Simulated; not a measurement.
# Ca4Se4, PBE with spin-orbit coupling: a self-consistent calculation at fixed positions

Program: an electronic-structure code (development build), plane waves with its own PAW datasets. The cell is a crystal's, with a point defect. It was generated, and needn't be a real material.

## Input

Lengths are in Å, energies in eV and positions fractional. Keys for the starting density, mixing and convergence are left out.

```yaml
crystal:
  lattice:
    - [-3.023248, 5.989184, 2.941097]
    - [2.988615, -3.067294, 5.992967]
    - [2.995646, 2.999498, -0.037413]
  atoms:
    - { symbol: Ca, position: [0.003498, 0.004478, 0.015886] }
    - { symbol: Ca, position: [0.998614, 0.493961, 0.5406] }
    - { symbol: Se, position: [0.498838, 0.742594, 0.756391] }
    - { symbol: Ca, position: [0.502716, 0.255013, 0.227411] }
    - { symbol: Se, position: [0.249137, 0.36354, 0.88914] }
    - { symbol: Se, position: [0.233845, 0.852542, 0.384169] }
    - { symbol: Se, position: [0.746829, 0.130839, 0.662953] }
    - { symbol: Ca, position: [0.734645, 0.633097, 0.125283] }
kpoints:
  mp_grid: { grid: [3, 3, 5], shift: [0.0, 0.5, 0.5] }
magnetization:
  noncollinear: true
  spin_orbit: true
scf:
  occupations: { method: fermi_dirac }
hamiltonian:
  pseudopotentials: { kind: paw_fr }
  xc: pbe
basis:
  ecutwfc: 420
```

## Result

- Free energy: -29151.5563 eV per cell, -3643.9445 eV per atom (its zero depends on the PAW datasets)
- Energy extrapolated to zero smearing: -29151.4929 eV per cell
- Valence electrons: 104
- k-points at the start of the run: 23
- Spin: spinor wavefunctions, with every site's spin moment under 0.01 μB

Electrons near each atom are the smooth valence density's integral over a sphere (radii in Å: Ca 1.40, Se 1.40). The spheres may overlap, only waves up to 11 Å⁻¹ are summed, and the values aren't ionic charges.

| Atom | Electrons |
|---|---|
| Ca 1 | 8.47 |
| Ca 2 | 8.48 |
| Se 3 | 14.87 |
| Ca 4 | 8.44 |
| Se 5 | 15.06 |
| Se 6 | 14.98 |
| Se 7 | 15.03 |
| Ca 8 | 8.56 |

Long-wave Fourier components of the smooth valence density, as its integral over the cell times exp(-iG·r), in electrons:

| h k l | d, Å | Re | Im |
|---|---|---|---|
| 0 1 0 | 7.239 | 2.59 | 1.79 |
| 1 0 0 | 6.904 | -5.69 | -6.31 |
| 1 -1 0 | 5.532 | -3.20 | 10.9 |
| 1 1 0 | 4.591 | 7.18 | -1.15 |
| 0 0 1 | 4.063 | 0.06 | 12.9 |
| 1 0 1 | 4.042 | -8.87 | -7.91 |
| 1 -1 1 | 3.639 | -4.09 | 3.53 |
| 0 2 0 | 3.619 | -12.6 | 4.60 |
| 0 1 1 | 3.602 | -1.39 | -9.36 |
| 0 1 -1 | 3.486 | -11.2 | -4.25 |
| 1 -2 0 | 3.481 | -11.0 | 0.26 |
| 2 0 0 | 3.452 | -11.0 | -4.75 |
| 1 1 1 | 3.428 | -11.0 | -0.83 |
| 2 -1 0 | 3.367 | -6.03 | -10.3 |

This state isn't known to be the ground state.
